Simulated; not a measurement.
# F11NaZr2Ag, a composed functional: a self-consistent calculation at fixed positions

Program: an electronic-structure code (development build), plane waves with its own PAW datasets. The cell matches entry 1509316 of the Crystallography Open Database, at 1.036 times its volume per atom. It carries a charge of +2 e.

## Input

Lengths are in Å, energies in eV and positions fractional. Keys for the starting density, mixing and convergence are left out.

```yaml
crystal:
  lattice:
    - [7.902266, 0.0, 0.0]
    - [-0.664968, 5.729623, 0.0]
    - [-2.170629, -1.906491, 5.146177]
  atoms:
    - { symbol: F, position: [0.3462, 0.7313, 0.6012] }
    - { symbol: F, position: [0.6538, 0.2687, 0.3988] }
    - { symbol: F, position: [0.0108, 0.3366, 0.3448] }
    - { symbol: F, position: [0.9892, 0.6634, 0.6552] }
    - { symbol: Na, position: [0.0, 0.0, 0.0] }
    - { symbol: F, position: [0.5, 0.5, 0.0] }
    - { symbol: F, position: [0.3136, 0.222, 0.519] }
    - { symbol: F, position: [0.6864, 0.778, 0.481] }
    - { symbol: Zr, position: [0.2311, 0.5042, 0.7359] }
    - { symbol: Zr, position: [0.7689, 0.4958, 0.2641] }
    - { symbol: F, position: [0.1106, 0.2627, 0.8416] }
    - { symbol: F, position: [0.8894, 0.7373, 0.1584] }
    - { symbol: F, position: [0.7144, 0.204, 0.9431] }
    - { symbol: F, position: [0.2856, 0.796, 0.0569] }
    - { symbol: Ag, position: [0.5, 0.0, 0.5] }
kpoints:
  mp_grid: { grid: [3, 4, 4], shift: [0.0, 0.0, 0.5] }
magnetization:
  spin_polarized: false
scf:
  occupations: { method: methfessel_paxton, width: 0.0264 }
  lower_state_search: "off"
hamiltonian:
  pseudopotentials: { kind: paw }
  xc: { exchange: pbe, correlation: pbe }
total_charge: 2
basis:
  ecutwfc: 420
```

## Result

- Free energy: -26355.2011 eV per cell, -1757.0134 eV per atom (its zero depends on the PAW datasets)
- Energy extrapolated to zero smearing: -26355.2010 eV per cell
- Valence electrons: 127
- k-points at the start of the run: 24
- Spin: not polarised

Electrons near each atom are the smooth valence density's integral over a sphere (radii in Å: F 0.96, Na 1.40, Zr 1.40, Ag 1.40). The spheres may overlap, only waves up to 11 Å⁻¹ are summed, and the values aren't ionic charges.

| Atom | Electrons |
|---|---|
| F 1 | 6.64 |
| F 2 | 6.64 |
| F 3 | 6.68 |
| F 4 | 6.68 |
| Na 5 | 8.26 |
| F 6 | 6.69 |
| F 7 | 6.62 |
| F 8 | 6.62 |
| Zr 9 | 10.24 |
| Zr 10 | 10.24 |
| F 11 | 6.66 |
| F 12 | 6.66 |
| F 13 | 6.63 |
| F 14 | 6.63 |
| Ag 15 | 17.57 |

Long-wave Fourier components of the smooth valence density, as the integral over the cell of the density times exp(-iG·r), in electrons:

| h k l | d, Å | Re | Im |
|---|---|---|---|
| 1 0 0 | 7.127 | -5.25 | 0.00 |
| 1 0 -1 | 5.377 | -3.53 | 0.00 |
| 0 1 0 | 5.373 | -3.66 | 0.00 |
| 0 0 1 | 5.146 | -14.3 | 0.00 |
| 1 -1 0 | 4.903 | -14.0 | 0.00 |
| 0 1 -1 | 4.599 | -6.59 | 0.00 |
| 1 1 -1 | 4.195 | 55.9 | 0.00 |
| 1 1 0 | 3.861 | -8.22 | 0.00 |
| 2 0 -1 | 3.758 | -9.66 | 0.00 |
| 1 -1 1 | 3.602 | 2.99 | 0.00 |
| 2 0 0 | 3.563 | 4.39 | 0.00 |
| 1 0 1 | 3.529 | 42.3 | 0.00 |
| 1 -1 -1 | 3.500 | 36.4 | 0.00 |
| 2 -1 0 | 3.372 | 36.9 | 0.00 |

This state isn't known to be the ground state.
